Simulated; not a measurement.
# Lu2Cl2O4H4, a composed functional: a self-consistent calculation at fixed positions

Program: an electronic-structure code (development build), plane waves with its own PAW datasets. The cell is strained, with displaced atoms. It was generated, and needn't be a real material.

## Input

Lengths are in Å, energies in eV and positions fractional. Keys for the starting density, mixing and convergence are left out.

```yaml
crystal:
  lattice:
    - [6.122415, 0.000133, 0.000285]
    - [7.6e-05, 3.47798, 0.000247]
    - [-1.669291, 0.000408, 6.266692]
  atoms:
    - { symbol: Lu, position: [0.279324, 0.246083, 0.110318] }
    - { symbol: Lu, position: [0.727983, 0.773461, 0.888948] }
    - { symbol: Cl, position: [0.223392, 0.744559, 0.41063] }
    - { symbol: Cl, position: [0.766523, 0.260084, 0.576827] }
    - { symbol: O, position: [0.100343, 0.752442, 0.902662] }
    - { symbol: O, position: [0.90265, 0.254147, 0.102831] }
    - { symbol: H, position: [0.136581, 0.738598, 0.760537] }
    - { symbol: H, position: [0.872106, 0.250825, 0.234229] }
    - { symbol: O, position: [0.533599, 0.762396, 0.155466] }
    - { symbol: O, position: [0.462001, 0.250259, 0.853374] }
    - { symbol: H, position: [0.638366, 0.732862, 0.295534] }
    - { symbol: H, position: [0.354312, 0.255158, 0.697149] }
kpoints:
  mp_grid: { grid: [3, 5, 3], shift: [0.0, 0.0, 0.0] }
magnetization:
  spin_polarized: false
scf:
  occupations: { method: fermi_dirac }
  lower_state_search: "off"
hamiltonian:
  pseudopotentials: { kind: paw }
  xc: { exchange: { slater: 0.65, rpbe: 0.35 }, correlation: vwn5 }
basis:
  ecutwfc: 420
```

## Result

- Free energy: -33680.4377 eV per cell, -2806.7031 eV per atom (its zero depends on the PAW datasets)
- Energy extrapolated to zero smearing: -33680.4377 eV per cell
- Valence electrons: 92
- k-points at the start of the run: 23
- Spin: not polarised

Electrons near each atom are the smooth valence density's integral over a sphere (radii in Å: Lu 1.40, Cl 1.28, O 0.95, H 0.66). The spheres may overlap, only waves up to 11 Å⁻¹ are summed, and the values aren't ionic charges.

| Atom | Electrons |
|---|---|
| Lu 1 | 23.04 |
| Lu 2 | 22.97 |
| Cl 3 | 6.29 |
| Cl 4 | 6.28 |
| O 5 | 5.89 |
| O 6 | 5.96 |
| H 7 | 0.96 |
| H 8 | 1.19 |
| O 9 | 5.90 |
| O 10 | 5.83 |
| H 11 | 1.04 |
| H 12 | 0.85 |

Long-wave Fourier components of the smooth valence density, as its integral over the cell times exp(-iG·r), in electrons:

| h k l | d, Å | Re | Im |
|---|---|---|---|
| 0 0 1 | 6.267 | 39.4 | -0.71 |
| 1 0 0 | 5.916 | -7.25 | -0.09 |
| 1 0 -1 | 4.991 | 19.2 | -0.86 |
| 1 0 1 | 3.837 | -26.6 | 0.03 |
| 0 1 0 | 3.478 | 2.97 | -0.21 |
| 0 0 2 | 3.133 | 8.10 | 0.29 |
| 1 0 -2 | 3.121 | 25.4 | -0.61 |
| 0 1 1 | 3.041 | -13.7 | 0.95 |
| 0 1 -1 | 3.041 | 19.2 | -1.32 |
| 1 1 0 | 2.998 | -24.3 | 2.85 |
| 1 -1 0 | 2.998 | 22.7 | 1.06 |
| 2 0 -1 | 2.988 | -19.9 | 2.25 |
| 2 0 0 | 2.958 | -28.3 | 1.24 |
| 1 -1 -1 | 2.853 | 20.2 | 0.50 |

This state isn't known to be the ground state.
